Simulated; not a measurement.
# Tl2Ni4O4, a composed functional: a self-consistent calculation at fixed positions

Program: an electronic-structure code (development build), plane waves with its own PAW datasets. The cell is a known structure type with other elements put in, at an estimated volume. It was generated, and needn't be a real material.

## Input

Lengths are in Å, energies in eV and positions fractional. Keys for the starting density, mixing and convergence are left out.

```yaml
crystal:
  lattice:
    - [0.0, 5.963958, 0.0]
    - [5.444624, 0.0, 0.0]
    - [2.722312, 2.981979, -4.416798]
  atoms:
    - { symbol: Tl, position: [0.359, 0.109, 0.782] }
    - { symbol: Tl, position: [0.641, 0.891, 0.218] }
    - { symbol: Ni, position: [0.5, 0.5, 0.0] }
    - { symbol: Ni, position: [0.0, 0.5, 0.0] }
    - { symbol: O, position: [0.834, 0.298, 0.404] }
    - { symbol: O, position: [0.262, 0.298, 0.404] }
    - { symbol: O, position: [0.166, 0.702, 0.596] }
    - { symbol: O, position: [0.738, 0.702, 0.596] }
    - { symbol: Ni, position: [0.0, 0.0, 0.5] }
    - { symbol: Ni, position: [0.0, 0.5, 0.5] }
kpoints:
  mp_grid: { grid: [4, 4, 4], shift: [0.0, 0.0, 0.0] }
magnetization:
  spin_polarized: false
scf:
  occupations: { method: gaussian, width: 0.0414 }
  lower_state_search: "off"
hamiltonian:
  pseudopotentials: { kind: paw }
  xc:
    exchange: { pbe: { weight: 1.0, kappa: 0.691, mu: 0.2127 } }
    correlation: pbe
basis:
  ecutwfc: 420
```

## Result

- Free energy: -48460.5519 eV per cell, -4846.0552 eV per atom (its zero depends on the PAW datasets)
- Energy extrapolated to zero smearing: -48460.5472 eV per cell
- Valence electrons: 122
- k-points at the start of the run: 18
- Spin: not polarised

Electrons near each atom are the smooth valence density's integral over a sphere (radii in Å: Tl 1.40, Ni 1.38, O 0.95). The spheres may overlap, only waves up to 11 Å⁻¹ are summed, and the values aren't ionic charges.

| Atom | Electrons |
|---|---|
| Tl 1 | 11.21 |
| Tl 2 | 11.21 |
| Ni 3 | 18.08 |
| Ni 4 | 18.08 |
| O 5 | 5.70 |
| O 6 | 5.70 |
| O 7 | 5.70 |
| O 8 | 5.70 |
| Ni 9 | 18.27 |
| Ni 10 | 18.27 |

Long-wave Fourier components of the smooth valence density, as its integral over the cell times exp(-iG·r), in electrons:

| h k l | d, Å | Re | Im |
|---|---|---|---|
| 1 0 0 | 4.943 | 23.9 | 0.00 |
| 1 0 1 | 4.943 | -23.9 | 0.00 |
| 0 1 0 | 4.635 | -22.8 | 0.00 |
| 0 1 1 | 4.635 | -22.8 | 0.00 |
| 0 0 1 | 4.417 | -13.2 | 0.00 |
| 2 0 1 | 2.982 | 2.11 | 0.00 |
| 1 1 0 | 2.973 | -15.5 | 0.00 |
| 1 1 2 | 2.973 | 15.5 | 0.00 |
| 1 -1 1 | 2.973 | 15.5 | 0.00 |
| 1 -1 -1 | 2.973 | -15.5 | 0.00 |
| 0 2 1 | 2.722 | 28.8 | 0.00 |
| 1 0 2 | 2.640 | 38.1 | 0.00 |
| 1 0 -1 | 2.640 | -38.1 | 0.00 |
| 0 1 2 | 2.590 | -18.1 | 0.00 |

This state isn't known to be the ground state.
